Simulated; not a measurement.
# Ba3Mn3O9, a composed functional: a self-consistent calculation at fixed positions

Program: an electronic-structure code (development build), plane waves with its own PAW datasets. The cell is strained, with displaced atoms. It was generated, and needn't be a real material.

## Input

Lengths are in Å, energies in eV and positions fractional. Keys for the starting density, mixing and convergence are left out.

```yaml
crystal:
  lattice:
    - [2.789672, 4.901816, 0.035683]
    - [-2.850407, 4.936881, 0.035419]
    - [0.02057, -3.228928, 7.042498]
  atoms:
    - { symbol: Ba, position: [0.987577, 0.02398, 0.02482] }
    - { symbol: Ba, position: [0.227913, 0.246011, 0.673724] }
    - { symbol: Ba, position: [0.772798, 0.793601, 0.363931] }
    - { symbol: Mn, position: [0.5015, 0.505291, 0.509452] }
    - { symbol: Mn, position: [0.39191, 0.378115, 0.162509] }
    - { symbol: Mn, position: [0.670898, 0.60611, 0.868154] }
    - { symbol: O, position: [0.662338, 0.285553, 0.665211] }
    - { symbol: O, position: [0.717627, 0.713902, 0.658308] }
    - { symbol: O, position: [0.229299, 0.727671, 0.673404] }
    - { symbol: O, position: [0.275456, 0.74246, 0.341979] }
    - { symbol: O, position: [0.732295, 0.27757, 0.303727] }
    - { symbol: O, position: [0.299114, 0.286836, 0.32315] }
    - { symbol: O, position: [0.489824, 0.541077, 0.997478] }
    - { symbol: O, position: [0.007478, 0.489048, 0.006622] }
    - { symbol: O, position: [0.495783, 0.996635, 0.985074] }
kpoints:
  mp_grid: { grid: [4, 4, 3], shift: [0.5, 0.0, 0.5] }
magnetization:
  spin_polarized: false
scf:
  occupations: { method: fermi_dirac }
  lower_state_search: "off"
hamiltonian:
  pseudopotentials: { kind: paw }
  xc: { exchange: pbe, correlation: pbe }
basis:
  ecutwfc: 420
```

## Result

- Free energy: -34659.8828 eV per cell, -2310.6589 eV per atom (its zero depends on the PAW datasets)
- Energy extrapolated to zero smearing: -34659.6647 eV per cell
- Valence electrons: 129
- k-points at the start of the run: 24
- Spin: not polarised

Electrons near each atom are the smooth valence density's integral over a sphere (radii in Å: Ba 1.40, Mn 1.40, O 0.95). The spheres may overlap, only waves up to 11 Å⁻¹ are summed, and the values aren't ionic charges.

| Atom | Electrons |
|---|---|
| Ba 1 | 7.40 |
| Ba 2 | 7.41 |
| Ba 3 | 7.40 |
| Mn 4 | 16.21 |
| Mn 5 | 15.94 |
| Mn 6 | 15.81 |
| O 7 | 5.74 |
| O 8 | 5.63 |
| O 9 | 5.57 |
| O 10 | 5.66 |
| O 11 | 5.71 |
| O 12 | 5.69 |
| O 13 | 5.62 |
| O 14 | 5.72 |
| O 15 | 5.63 |

Long-wave Fourier components of the smooth valence density, as its integral over the cell times exp(-iG·r), in electrons:

| h k l | d, Å | Re | Im |
|---|---|---|---|
| 0 0 1 | 7.066 | 2.63 | -1.06 |
| 0 1 0 | 4.799 | -34.3 | -0.29 |
| 1 1 -1 | 4.776 | -34.2 | -0.50 |
| 1 0 0 | 4.751 | -32.2 | 2.35 |
| 1 1 0 | 4.486 | 12.5 | 1.90 |
| 0 1 -1 | 4.450 | 16.6 | 0.09 |
| 1 0 -1 | 4.411 | 18.2 | 0.89 |
| 0 1 1 | 3.618 | -11.3 | -3.36 |
| 1 0 1 | 3.598 | -8.11 | 3.86 |
| 1 1 -2 | 3.579 | -10.8 | -1.41 |
| 0 0 2 | 3.533 | 4.73 | -1.48 |
| 1 1 1 | 3.234 | 7.02 | -8.22 |
| 0 1 -2 | 3.200 | 9.13 | 5.95 |
| 1 0 -2 | 3.185 | 8.29 | 2.03 |

This state isn't known to be the ground state.
